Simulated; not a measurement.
# Mn3Rh3As3, PBE: a self-consistent calculation at fixed positions

Program: an electronic-structure code (development build), plane waves with its own PAW datasets. The cell is strained, with displaced atoms. It was generated, and needn't be a real material.

## Input

Lengths are in Å, energies in eV and positions fractional. Keys for the starting density, mixing and convergence are left out.

```yaml
crystal:
  lattice:
    - [6.627078, 0.070059, 0.02366]
    - [-3.252866, 5.716041, -0.06083]
    - [0.013556, -0.032419, 3.85253]
  atoms:
    - { symbol: Mn, position: [0.591831, 0.012286, 0.498896] }
    - { symbol: Mn, position: [0.430053, 0.415034, 0.487882] }
    - { symbol: Mn, position: [0.01163, 0.577451, 0.531623] }
    - { symbol: Rh, position: [0.245253, 0.003311, 0.005988] }
    - { symbol: Rh, position: [0.743571, 0.746862, 0.004793] }
    - { symbol: Rh, position: [0.013116, 0.251448, 0.015828] }
    - { symbol: As, position: [0.985142, 0.982004, 0.49122] }
    - { symbol: As, position: [0.33488, 0.659334, 0.000264] }
    - { symbol: As, position: [0.65682, 0.345506, 0.025723] }
kpoints:
  mp_grid: { grid: [3, 3, 5], shift: [0.0, 0.5, 0.5] }
magnetization:
  spin_polarized: false
scf:
  occupations: { method: fermi_dirac }
  lower_state_search: "off"
hamiltonian:
  pseudopotentials: { kind: paw }
  xc: pbe
basis:
  ecutwfc: 420
```

## Result

- Free energy: -45471.4555 eV per cell, -5052.3839 eV per atom (its zero depends on the PAW datasets)
- Energy extrapolated to zero smearing: -45471.1159 eV per cell
- Valence electrons: 141
- k-points at the start of the run: 23
- Spin: not polarised

Electrons near each atom are the smooth valence density's integral over a sphere (radii in Å: Mn 1.40, Rh 1.40, As 1.40). The spheres may overlap, only waves up to 11 Å⁻¹ are summed, and the values aren't ionic charges.

| Atom | Electrons |
|---|---|
| Mn 1 | 14.07 |
| Mn 2 | 14.19 |
| Mn 3 | 14.10 |
| Rh 4 | 16.28 |
| Rh 5 | 16.41 |
| Rh 6 | 16.27 |
| As 7 | 14.39 |
| As 8 | 14.20 |
| As 9 | 14.23 |

Long-wave Fourier components of the smooth valence density, as the integral over the cell of the density times exp(-iG·r), in electrons:

| h k l | d, Å | Re | Im |
|---|---|---|---|
| 1 0 0 | 5.794 | 3.79 | 0.25 |
| 0 1 0 | 5.750 | 2.93 | -0.20 |
| 1 -1 0 | 5.689 | 8.26 | -0.65 |
| 0 0 1 | 3.852 | 14.2 | -3.30 |
| 1 1 0 | 3.349 | 7.31 | 0.20 |
| 2 -1 0 | 3.313 | 5.62 | 7.24 |
| 1 -2 0 | 3.288 | 8.63 | -2.97 |
| 0 1 -1 | 3.226 | 0.54 | 1.58 |
| 1 -1 1 | 3.212 | 2.08 | -2.88 |
| 1 0 -1 | 3.211 | -3.20 | -5.06 |
| 1 0 1 | 3.205 | -0.97 | -0.63 |
| 0 1 1 | 3.175 | -6.53 | -0.98 |
| 1 -1 -1 | 3.168 | 2.12 | 3.33 |
| 2 0 0 | 2.897 | 11.2 | -4.80 |

This state isn't known to be the ground state. Spin polarisation was switched off, and a magnetic state may lie much lower.
